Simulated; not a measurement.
# Rb2Ga3, HSE06: a self-consistent calculation at fixed positions

Program: an electronic-structure code (development build), plane waves with its own PAW datasets. The cell is a known structure type with other elements put in, at an estimated volume. It was generated, and needn't be a real material.

## Input

Lengths are in Å, energies in eV and positions fractional. Keys for the starting density, mixing and convergence are left out.

```yaml
crystal:
  lattice:
    - [5.042643, 0.0, 0.0]
    - [-2.521322, 4.367061, 0.0]
    - [0.0, 0.0, 6.177836]
  atoms:
    - { symbol: Rb, position: [0.3333, 0.6667, 0.16] }
    - { symbol: Rb, position: [0.6667, 0.3333, 0.84] }
    - { symbol: Ga, position: [0.0, 0.0, 0.0] }
    - { symbol: Ga, position: [0.3333, 0.6667, 0.633] }
    - { symbol: Ga, position: [0.6667, 0.3333, 0.367] }
kpoints:
  mp_grid: { grid: [3, 3, 2], shift: [0, 0, 0] }
magnetization:
  spin_polarized: false
scf:
  occupations: { method: fermi_dirac }
hamiltonian:
  pseudopotentials: { kind: paw }
  xc: hse06
basis:
  ecutwfc: 420
```

## Result

The hybrid ran on the mesh above. Its free energy and density were then corrected to a 4×4×3 mesh, by adding the change that a PBE run showed between the two meshes.

- Free energy: -17885.1438 eV per cell, -3577.0288 eV per atom (its zero depends on the PAW datasets)
- Valence electrons: 57
- k-points at the start of the run: 8
- Spin: not polarised

Electrons near each atom are the smooth valence density's integral over a sphere (radii in Å: Rb 1.40, Ga 1.40). The spheres may overlap, only waves up to 11 Å⁻¹ are summed, and the values aren't ionic charges.

| Atom | Electrons |
|---|---|
| Rb 1 | 7.67 |
| Rb 2 | 7.67 |
| Ga 3 | 11.75 |
| Ga 4 | 11.71 |
| Ga 5 | 11.71 |

Long-wave Fourier components of the smooth valence density, as the integral over the cell of the density times exp(-iG·r), in electrons:

| h k l | d, Å | Re | Im |
|---|---|---|---|
| 0 0 1 | 6.178 | 3.63 | 0.00 |
| 1 0 0 | 4.367 | -5.91 | 0.00 |
| 0 1 0 | 4.367 | -5.91 | 0.00 |
| 1 -1 0 | 4.367 | -5.93 | 0.00 |
| 1 0 1 | 3.566 | 19.1 | 0.00 |
| 1 0 -1 | 3.566 | 8.33 | 0.00 |
| 0 1 1 | 3.566 | 8.33 | 0.00 |
| 0 1 -1 | 3.566 | 19.1 | 0.00 |
| 1 -1 1 | 3.566 | 8.34 | 0.00 |
| 1 -1 -1 | 3.566 | 19.1 | 0.00 |
| 0 0 2 | 3.089 | 3.71 | 0.00 |
| 1 0 2 | 2.522 | -8.63 | 0.00 |
| 1 0 -2 | 2.522 | 29.4 | 0.00 |
| 0 1 2 | 2.522 | 29.4 | 0.00 |

This state isn't known to be the ground state.
